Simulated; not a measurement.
# H2B2La, PBE: a self-consistent calculation at fixed positions

Program: an electronic-structure code (development build), plane waves with its own PAW datasets. The cell is a known structure type with other elements put in, at an estimated volume. It was generated, and needn't be a real material.

## Input

Lengths are in Å, energies in eV and positions fractional. Keys for the starting density, mixing and convergence are left out.

```yaml
crystal:
  lattice:
    - [0.0, 3.473094, 0.0]
    - [3.473094, 0.0, 0.0]
    - [1.736547, 1.736547, -4.640066]
  atoms:
    - { symbol: H, position: [0.75, 0.25, 0.5] }
    - { symbol: H, position: [0.25, 0.75, 0.5] }
    - { symbol: B, position: [0.375, 0.375, 0.25] }
    - { symbol: B, position: [0.625, 0.625, 0.75] }
    - { symbol: La, position: [0.0, 0.0, 0.0] }
kpoints:
  mp_grid: { grid: [6, 6, 4], shift: [0.5, 0.5, 0.5] }
magnetization:
  spin_polarized: false
scf:
  occupations: { method: methfessel_paxton, width: 0.0778 }
  lower_state_search: "off"
hamiltonian:
  pseudopotentials: { kind: paw }
  xc: pbe
basis:
  ecutwfc: 420
```

## Result

- Free energy: -6588.4985 eV per cell, -1317.6997 eV per atom (its zero depends on the PAW datasets)
- Energy extrapolated to zero smearing: -6588.4986 eV per cell
- Valence electrons: 19
- k-points at the start of the run: 42
- Spin: not polarised

Electrons near each atom are the smooth valence density's integral over a sphere (radii in Å: H 0.66, B 1.15, La 1.40). The spheres may overlap, only waves up to 11 Å⁻¹ are summed, and the values aren't ionic charges.

| Atom | Electrons |
|---|---|
| H 1 | 0.50 |
| H 2 | 0.50 |
| B 3 | 2.41 |
| B 4 | 2.41 |
| La 5 | 8.43 |

Long-wave Fourier components of the smooth valence density, as its integral over the cell times exp(-iG·r), in electrons:

| h k l | d, Å | Re | Im |
|---|---|---|---|
| 0 0 1 | 4.640 | 5.37 | 0.00 |
| 0 1 0 | 3.253 | 2.43 | 0.00 |
| 0 1 1 | 3.253 | 2.43 | 0.00 |
| 1 0 0 | 3.253 | 2.43 | 0.00 |
| 1 0 1 | 3.253 | 2.43 | 0.00 |
| 1 1 1 | 2.456 | 3.25 | 0.00 |
| 1 -1 0 | 2.456 | 3.27 | 0.00 |
| 0 0 2 | 2.320 | 1.75 | 0.00 |
| 0 1 2 | 2.310 | 3.24 | 0.00 |
| 0 1 -1 | 2.310 | 3.25 | 0.00 |
| 1 0 2 | 2.310 | 3.24 | 0.00 |
| 1 0 -1 | 2.310 | 3.25 | 0.00 |
| 1 1 0 | 2.171 | 2.81 | 0.00 |
| 1 1 2 | 2.171 | 2.80 | 0.00 |

This state isn't known to be the ground state.
